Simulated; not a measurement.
# Sb2Tm6Fe, PBE: a self-consistent calculation at fixed positions

Program: an electronic-structure code (development build), plane waves with its own PAW datasets. The cell is strained, with displaced atoms. It was generated, and needn't be a real material.

## Input

Lengths are in Å, energies in eV and positions fractional. Keys for the starting density, mixing and convergence are left out.

```yaml
crystal:
  lattice:
    - [8.072082, -0.00627, -0.007167]
    - [-4.041471, 6.988019, -0.001054]
    - [-0.003687, -0.002755, 4.138112]
  atoms:
    - { symbol: Sb, position: [0.33155, 0.662799, 0.997116] }
    - { symbol: Sb, position: [0.671876, 0.341595, 0.979256] }
    - { symbol: Tm, position: [0.23393, 0.004402, 0.017624] }
    - { symbol: Tm, position: [0.762842, 0.754726, 0.002933] }
    - { symbol: Tm, position: [0.002644, 0.247033, 0.989546] }
    - { symbol: Tm, position: [0.58003, 0.98681, 0.475889] }
    - { symbol: Tm, position: [0.391957, 0.406408, 0.488882] }
    - { symbol: Tm, position: [0.013661, 0.595151, 0.498273] }
    - { symbol: Fe, position: [0.998997, 0.000186, 0.486818] }
kpoints:
  mp_grid: { grid: [3, 3, 4], shift: [0.0, 0.0, 0.0] }
magnetization:
  spin_polarized: false
scf:
  occupations: { method: fermi_dirac, width: 0.0412 }
hamiltonian:
  pseudopotentials: { kind: paw }
  xc: pbe
basis:
  ecutwfc: 420
```

## Result

- Free energy: -94920.9764 eV per cell, -10546.7752 eV per atom (its zero depends on the PAW datasets)
- Energy extrapolated to zero smearing: -94920.6965 eV per cell
- Valence electrons: 184
- k-points at the start of the run: 19
- Spin: not polarised

Electrons near each atom are the smooth valence density's integral over a sphere (radii in Å: Sb 1.40, Tm 1.40, Fe 1.40). The spheres may overlap, only waves up to 11 Å⁻¹ are summed, and the values aren't ionic charges.

| Atom | Electrons |
|---|---|
| Sb 1 | 13.40 |
| Sb 2 | 13.29 |
| Tm 3 | 20.97 |
| Tm 4 | 20.94 |
| Tm 5 | 20.94 |
| Tm 6 | 20.86 |
| Tm 7 | 20.87 |
| Tm 8 | 20.87 |
| Fe 9 | 15.54 |

Long-wave Fourier components of the smooth valence density, as its integral over the cell times exp(-iG·r), in electrons:

| h k l | d, Å | Re | Im |
|---|---|---|---|
| 1 -1 0 | 6.994 | 11.6 | 2.39 |
| 0 1 0 | 6.985 | 8.89 | 1.50 |
| 1 0 0 | 6.984 | 13.2 | -4.97 |
| 0 0 1 | 4.138 | 8.98 | -4.89 |
| 1 -2 0 | 4.036 | -2.64 | 1.56 |
| 2 -1 0 | 4.036 | -0.27 | -4.24 |
| 1 1 0 | 4.031 | -6.75 | 1.46 |
| 1 0 -1 | 3.564 | 11.3 | 1.70 |
| 1 -1 -1 | 3.563 | 10.3 | -2.09 |
| 0 1 -1 | 3.562 | 4.20 | 3.42 |
| 1 -1 1 | 3.560 | 9.20 | -4.44 |
| 0 1 1 | 3.558 | 8.21 | -6.99 |
| 1 0 1 | 3.557 | 7.10 | 6.06 |
| 2 -2 0 | 3.497 | 17.6 | -2.84 |

This state isn't known to be the ground state.
